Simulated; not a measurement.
# Fe2V4, PBE: a self-consistent calculation at fixed positions

Program: an electronic-structure code (development build), plane waves with its own PAW datasets. The cell is disordered. It was generated, and needn't be a real material.

## Input

Lengths are in Å, energies in eV and positions fractional. Keys for the starting density, mixing and convergence are left out.

```yaml
crystal:
  lattice:
    - [4.604292, 0.663514, 0.523131]
    - [-0.020033, 4.14716, 0.173772]
    - [0.15881, -0.206297, 4.657428]
  atoms:
    - { symbol: Fe, position: [0.183606, 0.517888, 0.885623] }
    - { symbol: Fe, position: [0.83035, 0.252815, 0.127129] }
    - { symbol: V, position: [0.423923, 0.963321, 0.092322] }
    - { symbol: V, position: [0.637968, 0.236197, 0.637878] }
    - { symbol: V, position: [0.236323, 0.498909, 0.368202] }
    - { symbol: V, position: [0.156361, 0.014644, 0.653853] }
kpoints:
  mp_grid: { grid: [4, 5, 4], shift: [0.0, 0.5, 0.0] }
magnetization:
  spin_polarized: false
scf:
  occupations: { method: fermi_dirac }
  lower_state_search: "off"
hamiltonian:
  pseudopotentials: { kind: paw }
  xc: pbe
basis:
  ecutwfc: 420
```

## Result

- Free energy: -20606.4944 eV per cell, -3434.4157 eV per atom (its zero depends on the PAW datasets)
- Energy extrapolated to zero smearing: -20606.3283 eV per cell
- Valence electrons: 84
- k-points at the start of the run: 42
- Spin: not polarised

Electrons near each atom are the smooth valence density's integral over a sphere (radii in Å: Fe 1.40, V 1.40). The spheres may overlap, only waves up to 11 Å⁻¹ are summed, and the values aren't ionic charges.

| Atom | Electrons |
|---|---|
| Fe 1 | 16.35 |
| Fe 2 | 15.86 |
| V 3 | 12.39 |
| V 4 | 12.37 |
| V 5 | 12.64 |
| V 6 | 12.71 |

Long-wave Fourier components of the smooth valence density, as its integral over the cell times exp(-iG·r), in electrons:

| h k l | d, Å | Re | Im |
|---|---|---|---|
| 0 0 1 | 4.618 | 8.75 | 2.37 |
| 1 0 0 | 4.588 | 2.74 | -16.7 |
| 0 1 0 | 4.108 | -2.75 | -20.5 |
| 1 0 1 | 3.511 | 8.74 | 4.12 |
| 1 1 0 | 3.305 | 9.71 | 7.07 |
| 0 1 -1 | 3.104 | -0.36 | -1.37 |
| 1 0 -1 | 3.048 | -5.24 | -0.95 |
| 0 1 1 | 3.035 | -2.56 | 2.17 |
| 1 -1 0 | 2.863 | -25.3 | 9.92 |
| 1 1 1 | 2.800 | -12.4 | -3.05 |
| 1 1 -1 | 2.588 | 0.51 | -6.66 |
| 1 -1 1 | 2.555 | -4.74 | 16.2 |
| 1 -1 -1 | 2.328 | -22.5 | 2.81 |
| 0 0 2 | 2.309 | -0.42 | -12.2 |

This state isn't known to be the ground state.
